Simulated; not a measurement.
# EuRhAl4In2, a composed functional: a self-consistent calculation at fixed positions

Program: an electronic-structure code (development build), plane waves with its own PAW datasets. The cell is a known structure type with other elements put in, then strained and with its atoms displaced. It was generated, and needn't be a real material.

## Input

Lengths are in Å, energies in eV and positions fractional. Keys for the starting density, mixing and convergence are left out.

```yaml
crystal:
  lattice:
    - [4.452442, -0.001225, 0.003946]
    - [-0.001225, 4.385716, -0.00157]
    - [0.007832, -0.003117, 8.669748]
  atoms:
    - { symbol: Eu, position: [0.001307, 0.000983, 0.498114] }
    - { symbol: Rh, position: [0.037529, 0.009134, 0.996864] }
    - { symbol: Al, position: [0.985767, 0.495327, 0.175963] }
    - { symbol: Al, position: [0.524634, 0.01062, 0.155141] }
    - { symbol: Al, position: [0.014985, 0.492296, 0.832457] }
    - { symbol: Al, position: [0.496931, 0.989177, 0.830474] }
    - { symbol: In, position: [0.510864, 0.502173, 0.358146] }
    - { symbol: In, position: [0.507118, 0.476288, 0.645964] }
kpoints:
  mp_grid: { grid: [4, 4, 2], shift: [0.5, 0.0, 0.5] }
magnetization:
  spin_polarized: false
scf:
  occupations: { method: fermi_dirac }
  lower_state_search: "off"
hamiltonian:
  pseudopotentials: { kind: paw }
  xc:
    exchange: { pbe: { weight: 1.0, kappa: 1.183, mu: 0.1393 } }
    correlation: lyp
basis:
  ecutwfc: 420
```

## Result

- Free energy: -28169.0473 eV per cell, -3521.1309 eV per atom (its zero depends on the PAW datasets)
- Energy extrapolated to zero smearing: -28168.5876 eV per cell
- Valence electrons: 72
- k-points at the start of the run: 16
- Spin: not polarised

Electrons near each atom are the smooth valence density's integral over a sphere (radii in Å: Eu 1.40, Rh 1.40, Al 1.40, In 1.40). The spheres may overlap, only waves up to 11 Å⁻¹ are summed, and the values aren't ionic charges.

| Atom | Electrons |
|---|---|
| Eu 1 | 14.73 |
| Rh 2 | 16.40 |
| Al 3 | 2.03 |
| Al 4 | 2.04 |
| Al 5 | 2.05 |
| Al 6 | 2.09 |
| In 7 | 11.82 |
| In 8 | 11.84 |

Long-wave Fourier components of the smooth valence density, as its integral over the cell times exp(-iG·r), in electrons:

| h k l | d, Å | Re | Im |
|---|---|---|---|
| 0 0 1 | 8.670 | -9.48 | 0.38 |
| 1 0 0 | 4.452 | 6.18 | -2.03 |
| 0 1 0 | 4.386 | 6.55 | -2.31 |
| 0 0 2 | 4.335 | 18.7 | 0.93 |
| 1 0 1 | 3.963 | 12.8 | -3.70 |
| 1 0 -1 | 3.958 | 11.6 | -3.40 |
| 0 1 -1 | 3.915 | 11.6 | -0.10 |
| 0 1 1 | 3.912 | 13.7 | 0.17 |
| 1 -1 0 | 3.125 | 34.0 | -3.81 |
| 1 1 0 | 3.124 | 33.8 | -3.17 |
| 1 0 2 | 3.109 | 24.3 | -2.26 |
| 1 0 -2 | 3.103 | 24.0 | -3.57 |
| 0 1 -2 | 3.084 | 25.8 | -0.81 |
| 0 1 2 | 3.082 | 23.3 | 0.01 |

This state isn't known to be the ground state.
